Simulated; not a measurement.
# B2La5N6, PBE: a self-consistent calculation at fixed positions

Program: an electronic-structure code (development build), plane waves with its own PAW datasets. The cell is strained, with displaced atoms. It was generated, and needn't be a real material.

## Input

Lengths are in Å, energies in eV and positions fractional. Keys for the starting density, mixing and convergence are left out.

```yaml
crystal:
  lattice:
    - [-0.086546, 3.510913, -0.057174]
    - [6.164731, -1.903344, -0.046129]
    - [2.545385, 0.076599, -8.766382]
  atoms:
    - { symbol: B, position: [0.952091, 0.903636, 0.574266] }
    - { symbol: B, position: [0.071931, 0.098733, 0.411366] }
    - { symbol: La, position: [0.382938, 0.743486, 0.389956] }
    - { symbol: La, position: [0.642461, 0.252752, 0.621247] }
    - { symbol: La, position: [0.313785, 0.626762, 0.817918] }
    - { symbol: La, position: [0.705334, 0.373763, 0.186294] }
    - { symbol: "N", position: [0.029661, 0.047678, 0.25415] }
    - { symbol: "N", position: [0.966822, 0.928644, 0.741285] }
    - { symbol: "N", position: [0.346212, 0.68549, 0.086404] }
    - { symbol: "N", position: [0.65866, 0.316356, 0.92849] }
    - { symbol: La, position: [0.016413, 0.983227, 0.006025] }
    - { symbol: "N", position: [0.19714, 0.341337, 0.406642] }
    - { symbol: "N", position: [0.806536, 0.652875, 0.582429] }
kpoints:
  mp_grid: { grid: [5, 3, 2], shift: [0.0, 0.5, 0.0] }
magnetization:
  spin_polarized: false
scf:
  occupations: { method: fermi_dirac }
  lower_state_search: "off"
hamiltonian:
  pseudopotentials: { kind: paw }
  xc: pbe
basis:
  ecutwfc: 420
```

## Result

- Free energy: -33881.6639 eV per cell, -2606.2818 eV per atom (its zero depends on the PAW datasets)
- Energy extrapolated to zero smearing: -33881.6331 eV per cell
- Valence electrons: 91
- k-points at the start of the run: 16
- Spin: not polarised

Electrons near each atom are the smooth valence density's integral over a sphere (radii in Å: B 1.15, La 1.40, N 1.02). The spheres may overlap, only waves up to 11 Å⁻¹ are summed, and the values aren't ionic charges.

| Atom | Electrons |
|---|---|
| B 1 | 3.88 |
| B 2 | 4.03 |
| La 3 | 8.45 |
| La 4 | 8.37 |
| La 5 | 8.39 |
| La 6 | 8.40 |
| N 7 | 5.01 |
| N 8 | 4.99 |
| N 9 | 4.81 |
| N 10 | 4.76 |
| La 11 | 8.41 |
| N 12 | 5.07 |
| N 13 | 5.08 |

Long-wave Fourier components of the smooth valence density, as its integral over the cell times exp(-iG·r), in electrons:

| h k l | d, Å | Re | Im |
|---|---|---|---|
| 0 0 1 | 8.731 | -1.78 | -0.89 |
| 0 1 0 | 5.851 | -0.11 | 1.43 |
| 0 1 1 | 5.687 | -3.32 | -0.05 |
| 0 0 2 | 4.366 | 1.54 | -0.58 |
| 0 1 -1 | 4.314 | 4.91 | 0.43 |
| 0 1 2 | 4.122 | -1.93 | 0.31 |
| 1 -1 0 | 3.412 | 4.58 | -0.92 |
| 1 0 0 | 3.308 | 3.62 | 0.10 |
| 1 -1 -1 | 3.237 | -6.96 | -0.46 |
| 1 0 1 | 3.217 | -5.71 | -0.83 |
| 1 -1 1 | 3.122 | 1.97 | -1.53 |
| 0 1 -2 | 3.093 | 0.06 | 1.11 |
| 0 2 1 | 3.055 | 9.55 | 0.49 |
| 1 0 -1 | 2.984 | 4.33 | -0.13 |

This state isn't known to be the ground state.
